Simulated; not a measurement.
# Si2Ni, HSE06: a self-consistent calculation at fixed positions

Program: an electronic-structure code (development build), plane waves with its own PAW datasets. The cell matches entry 1537763 of the Crystallography Open Database, at 1.007 times its volume per atom.

## Input

Lengths are in Å, energies in eV and positions fractional. Keys for the starting density, mixing and convergence are left out.

```yaml
crystal:
  lattice:
    - [0.0, 2.70918328, 2.70918328]
    - [2.70918328, 0.0, 2.70918328]
    - [2.70918328, 2.70918328, 0.0]
  atoms:
    - { symbol: Si, position: [0.25, 0.25, 0.25], spin: 0.0 }
    - { symbol: Si, position: [0.75, 0.75, 0.75], spin: 0.0 }
    - { symbol: Ni, position: [0.0, 0.0, 0.0], spin: 2.0 }
kpoints:
  mp_grid: { grid: [4, 4, 4], shift: [0, 0, 0] }
magnetization:
  spin_polarized: true
scf:
  occupations: { method: fermi_dirac }
hamiltonian:
  pseudopotentials: { kind: paw }
  xc: hse06
basis:
  ecutwfc: 420
```

## Result

The hybrid ran on the mesh above. Its free energy and density were then corrected to a 6×6×6 mesh, by adding the change that a PBE run showed between the two meshes.

- Free energy: -7111.2850 eV per cell, -2370.4283 eV per atom (its zero depends on the PAW datasets)
- Valence electrons: 26
- k-points at the start of the run: 8
- Spin: collinear, with every site's spin moment under 0.01 μB

Electrons near each atom are the smooth valence density's integral over a sphere (radii in Å: Si 1.40, Ni 1.38). The spheres may overlap, only waves up to 11 Å⁻¹ are summed, and the values aren't ionic charges.

| Atom | Electrons |
|---|---|
| Si 1 | 3.60 |
| Si 2 | 3.60 |
| Ni 3 | 18.60 |

Long-wave Fourier components of the smooth valence density, as its integral over the cell times exp(-iG·r), in electrons:

| h k l | d, Å | Re | Im |
|---|---|---|---|
| 0 0 1 | 3.128 | 14.0 | 0.00 |
| 0 1 0 | 3.128 | 14.0 | 0.00 |
| 1 0 0 | 3.128 | 14.0 | 0.00 |
| 1 1 1 | 3.128 | 14.0 | 0.00 |
| 0 1 1 | 2.709 | 11.5 | 0.00 |
| 1 0 1 | 2.709 | 11.5 | 0.00 |
| 1 1 0 | 2.709 | 11.5 | 0.00 |
| 0 1 -1 | 1.916 | 9.90 | 0.00 |
| 1 0 -1 | 1.916 | 9.90 | 0.00 |
| 1 1 2 | 1.916 | 9.90 | 0.00 |
| 1 2 1 | 1.916 | 9.90 | 0.00 |
| 1 -1 0 | 1.916 | 9.90 | 0.00 |
| 2 1 1 | 1.916 | 9.90 | 0.00 |
| 0 1 2 | 1.634 | 8.50 | 0.00 |

This state isn't known to be the ground state.
